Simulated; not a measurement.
# F11NaCu2Ag, r2SCAN: a self-consistent calculation at fixed positions

Program: an electronic-structure code (development build), plane waves with its own PAW datasets. The cell is a known structure type with other elements put in, at an estimated volume. It was generated, and needn't be a real material.

## Input

Lengths are in Å, energies in eV and positions fractional. Keys for the starting density, mixing and convergence are left out.

```yaml
crystal:
  lattice:
    - [7.77007197, 0.0, 0.0]
    - [-0.65384472, 5.63377455, 0.0]
    - [-2.13431682, -1.87459793, 5.060089]
  atoms:
    - { symbol: F, position: [0.3462, 0.7313, 0.6012] }
    - { symbol: F, position: [0.6538, 0.2687, 0.3988] }
    - { symbol: F, position: [0.0108, 0.3366, 0.3448] }
    - { symbol: F, position: [0.9892, 0.6634, 0.6552] }
    - { symbol: Na, position: [0.0, 0.0, 0.0] }
    - { symbol: F, position: [0.5, 0.5, 0.0] }
    - { symbol: F, position: [0.3136, 0.222, 0.519] }
    - { symbol: F, position: [0.6864, 0.778, 0.481] }
    - { symbol: Cu, position: [0.2311, 0.5042, 0.7359] }
    - { symbol: Cu, position: [0.7689, 0.4958, 0.2641] }
    - { symbol: F, position: [0.1106, 0.2627, 0.8416] }
    - { symbol: F, position: [0.8894, 0.7373, 0.1584] }
    - { symbol: F, position: [0.7144, 0.204, 0.9431] }
    - { symbol: F, position: [0.2856, 0.796, 0.0569] }
    - { symbol: Ag, position: [0.5, 0.0, 0.5] }
kpoints:
  mp_grid: { grid: [3, 4, 4], shift: [0.0, 0.5, 0.0] }
magnetization:
  spin_polarized: false
scf:
  occupations: { method: methfessel_paxton, width: 0.0209 }
  lower_state_search: "off"
hamiltonian:
  pseudopotentials: { kind: paw }
  xc: r2scan
basis:
  ecutwfc: 500
```

## Result

- Free energy: -31250.2092 eV per cell, -2083.3473 eV per atom (its zero depends on the PAW datasets)
- Energy extrapolated to zero smearing: -31250.2091 eV per cell
- Valence electrons: 143
- k-points at the start of the run: 24
- Spin: not polarised

Electrons near each atom are the smooth valence density's integral over a sphere (radii in Å: F 0.96, Na 1.40, Cu 1.40, Ag 1.40). The spheres may overlap, only waves up to 11 Å⁻¹ are summed, and the values aren't ionic charges.

| Atom | Electrons |
|---|---|
| F 1 | 6.62 |
| F 2 | 6.62 |
| F 3 | 6.61 |
| F 4 | 6.61 |
| Na 5 | 8.32 |
| F 6 | 6.59 |
| F 7 | 6.64 |
| F 8 | 6.64 |
| Cu 9 | 18.54 |
| Cu 10 | 18.54 |
| F 11 | 6.60 |
| F 12 | 6.60 |
| F 13 | 6.60 |
| F 14 | 6.60 |
| Ag 15 | 17.76 |

Long-wave Fourier components of the smooth valence density, as its integral over the cell times exp(-iG·r), in electrons:

| h k l | d, Å | Re | Im |
|---|---|---|---|
| 1 0 0 | 7.008 | -3.49 | 0.00 |
| 1 0 -1 | 5.287 | -19.5 | 0.00 |
| 0 1 0 | 5.283 | -19.6 | 0.00 |
| 0 0 1 | 5.060 | -15.8 | 0.00 |
| 1 -1 0 | 4.821 | -16.4 | 0.00 |
| 0 1 -1 | 4.522 | -4.76 | 0.00 |
| 1 1 -1 | 4.124 | 72.1 | 0.00 |
| 1 1 0 | 3.797 | -9.74 | 0.00 |
| 2 0 -1 | 3.695 | -12.0 | 0.00 |
| 1 -1 1 | 3.541 | -13.2 | 0.00 |
| 2 0 0 | 3.504 | -11.9 | 0.00 |
| 1 0 1 | 3.470 | 58.4 | 0.00 |
| 1 -1 -1 | 3.442 | 52.6 | 0.00 |
| 2 -1 0 | 3.316 | 52.8 | 0.00 |

This state isn't known to be the ground state.
